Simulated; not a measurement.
# Rb4Bi2Ge, PBE: a self-consistent calculation at fixed positions

Program: an electronic-structure code (development build), plane waves with its own PAW datasets. The cell is a known structure type with other elements put in, then strained and with its atoms displaced. It was generated, and needn't be a real material.

## Input

Lengths are in Å, energies in eV and positions fractional. Keys for the starting density, mixing and convergence are left out.

```yaml
crystal:
  lattice:
    - [4.344058, -0.026604, 0.026768]
    - [-2.195069, 3.945224, -0.058012]
    - [-2.097988, 1.166617, 13.642402]
  atoms:
    - { symbol: Rb, position: [0.28812, 0.725865, 0.870753] }
    - { symbol: Rb, position: [0.72162, 0.280354, 0.123299] }
    - { symbol: Bi, position: [0.42449, 0.571573, 0.276506] }
    - { symbol: Bi, position: [0.568587, 0.429734, 0.714767] }
    - { symbol: Ge, position: [0.999344, 0.990264, 0.004245] }
    - { symbol: Rb, position: [0.107437, 0.839105, 0.405894] }
    - { symbol: Rb, position: [0.85857, 0.152261, 0.58837] }
kpoints:
  mp_grid: { grid: [5, 5, 2], shift: [0.5, 0.0, 0.5] }
magnetization:
  spin_polarized: false
scf:
  occupations: { method: fermi_dirac, width: 0.0134 }
  lower_state_search: "off"
hamiltonian:
  pseudopotentials: { kind: paw }
  xc: pbe
basis:
  ecutwfc: 420
```

## Result

- Free energy: -42151.2972 eV per cell, -6021.6139 eV per atom (its zero depends on the PAW datasets)
- Energy extrapolated to zero smearing: -42151.2923 eV per cell
- Valence electrons: 80
- k-points at the start of the run: 25
- Spin: not polarised

Electrons near each atom are the smooth valence density's integral over a sphere (radii in Å: Rb 1.40, Bi 1.40, Ge 1.40). The spheres may overlap, only waves up to 11 Å⁻¹ are summed, and the values aren't ionic charges.

| Atom | Electrons |
|---|---|
| Rb 1 | 7.57 |
| Rb 2 | 7.60 |
| Bi 3 | 12.95 |
| Bi 4 | 12.96 |
| Ge 5 | 12.64 |
| Rb 6 | 7.59 |
| Rb 7 | 7.60 |

Long-wave Fourier components of the smooth valence density, as its integral over the cell times exp(-iG·r), in electrons:

| h k l | d, Å | Re | Im |
|---|---|---|---|
| 0 0 1 | 13.667 | 5.78 | -0.55 |
| 0 0 2 | 6.834 | -5.61 | -1.83 |
| 0 0 3 | 4.556 | 16.8 | -0.32 |
| 0 1 0 | 3.921 | -3.18 | 0.95 |
| 0 1 1 | 3.845 | 13.7 | 0.64 |
| 1 -1 -1 | 3.797 | -3.55 | 0.28 |
| 1 -1 0 | 3.771 | 11.1 | -0.36 |
| 1 0 0 | 3.767 | -1.74 | 0.52 |
| 1 0 -1 | 3.721 | 11.4 | 0.51 |
| 0 1 -1 | 3.699 | 2.43 | 0.79 |
| 1 -1 -2 | 3.555 | -0.47 | -0.46 |
| 1 0 1 | 3.549 | 1.61 | -1.76 |
| 0 1 2 | 3.514 | 7.79 | 0.21 |
| 1 -1 1 | 3.492 | 9.53 | -0.66 |

This state isn't known to be the ground state.
